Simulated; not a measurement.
# Ti4Si2S2, r2SCAN +U: a self-consistent calculation at fixed positions

Program: an electronic-structure code (development build), plane waves with its own PAW datasets. The cell is a known structure type with other elements put in, at an estimated volume. It was generated, and needn't be a real material.

## Input

Lengths are in Å, energies in eV and positions fractional. Keys for the starting density, mixing and convergence are left out.

```yaml
crystal:
  lattice:
    - [1.663977, 2.882091, 0.0]
    - [-1.663977, 2.882091, 0.0]
    - [0.0, 0.0, 11.611551]
  atoms:
    - { symbol: Ti, position: [0.33333, 0.33334, 0.099], spin: 1.0 }
    - { symbol: Ti, position: [0.66666, 0.66667, 0.599], spin: 1.0 }
    - { symbol: Ti, position: [0.33333, 0.33334, 0.401], spin: 1.0 }
    - { symbol: Ti, position: [0.66667, 0.66667, 0.901], spin: 1.0 }
    - { symbol: Si, position: [0.0, 0.0, 0.0], spin: 0.0 }
    - { symbol: Si, position: [0.0, 0.0, 0.5], spin: 0.0 }
    - { symbol: S, position: [0.66667, 0.66666, 0.25], spin: 0.0 }
    - { symbol: S, position: [0.33334, 0.33333, 0.75], spin: 0.0 }
kpoints:
  mp_grid: { grid: [6, 6, 2], shift: [0.0, 0.0, 0.0] }
magnetization:
  spin_polarized: true
scf:
  occupations: { method: fermi_dirac }
hamiltonian:
  pseudopotentials: { kind: paw }
  xc: r2scan
  hubbard:
    projectors: all-electron-ortho-atomic
    sites:
      - { species: Ti, l: d, u_eff: 4.98 }
      - { species: S, l: p, u_eff: 0.0 }
    v: [{ species: [Ti, S], l: [d, p], v: 0.75, r_cut: 3.121 }]
basis:
  ecutwfc: 500
```

## Result

- Free energy: -13092.1755 eV per cell, -1636.5219 eV per atom (its zero depends on the PAW datasets)
- Energy extrapolated to zero smearing: -13092.1674 eV per cell
- Valence electrons: 68
- k-points at the start of the run: 40 (the crystal's symmetry wasn't imposed)
- Spin: collinear
- Total spin moment of the cell: about 0.0 μB

Electrons near each atom are the smooth valence density's integral over a sphere (radii in Å: Ti 1.40, Si 1.40, S 1.32). The spheres may overlap, only waves up to 11 Å⁻¹ are summed, and the values aren't ionic charges. The spin moments are the program's own, from other spheres that don't overlap.

| Atom | Electrons | Spin moment, μB |
|---|---|---|
| Ti 1 | 11.46 | 0.73 |
| Ti 2 | 11.46 | -0.73 |
| Ti 3 | 11.46 | 0.73 |
| Ti 4 | 11.46 | -0.73 |
| Si 5 | 4.79 | 0.00 |
| Si 6 | 4.79 | 0.00 |
| S 7 | 5.54 | -0.09 |
| S 8 | 5.54 | 0.09 |

Long-wave Fourier components of the smooth valence density, as its integral over the cell times exp(-iG·r), in electrons:

| h k l | d, Å | Re | Im |
|---|---|---|---|
| 0 0 2 | 5.806 | 9.58 | 0.00 |
| 0 0 4 | 2.903 | -15.0 | 0.00 |
| 0 1 0 | 2.882 | -14.4 | 0.00 |
| 1 0 0 | 2.882 | -14.3 | 0.00 |
| 1 1 0 | 2.882 | -14.3 | 0.00 |
| 0 1 1 | 2.797 | -9.83 | 0.00 |
| 0 1 -1 | 2.797 | 9.83 | 0.00 |
| 1 0 1 | 2.797 | -9.81 | 0.00 |
| 1 0 -1 | 2.797 | 9.74 | 0.00 |
| 1 1 1 | 2.797 | 9.81 | 0.00 |
| 1 1 -1 | 2.797 | -9.74 | 0.00 |
| 0 1 2 | 2.582 | -0.81 | 0.00 |
| 0 1 -2 | 2.582 | -0.81 | 0.00 |
| 1 0 2 | 2.582 | -0.80 | 0.00 |

This state isn't known to be the ground state.
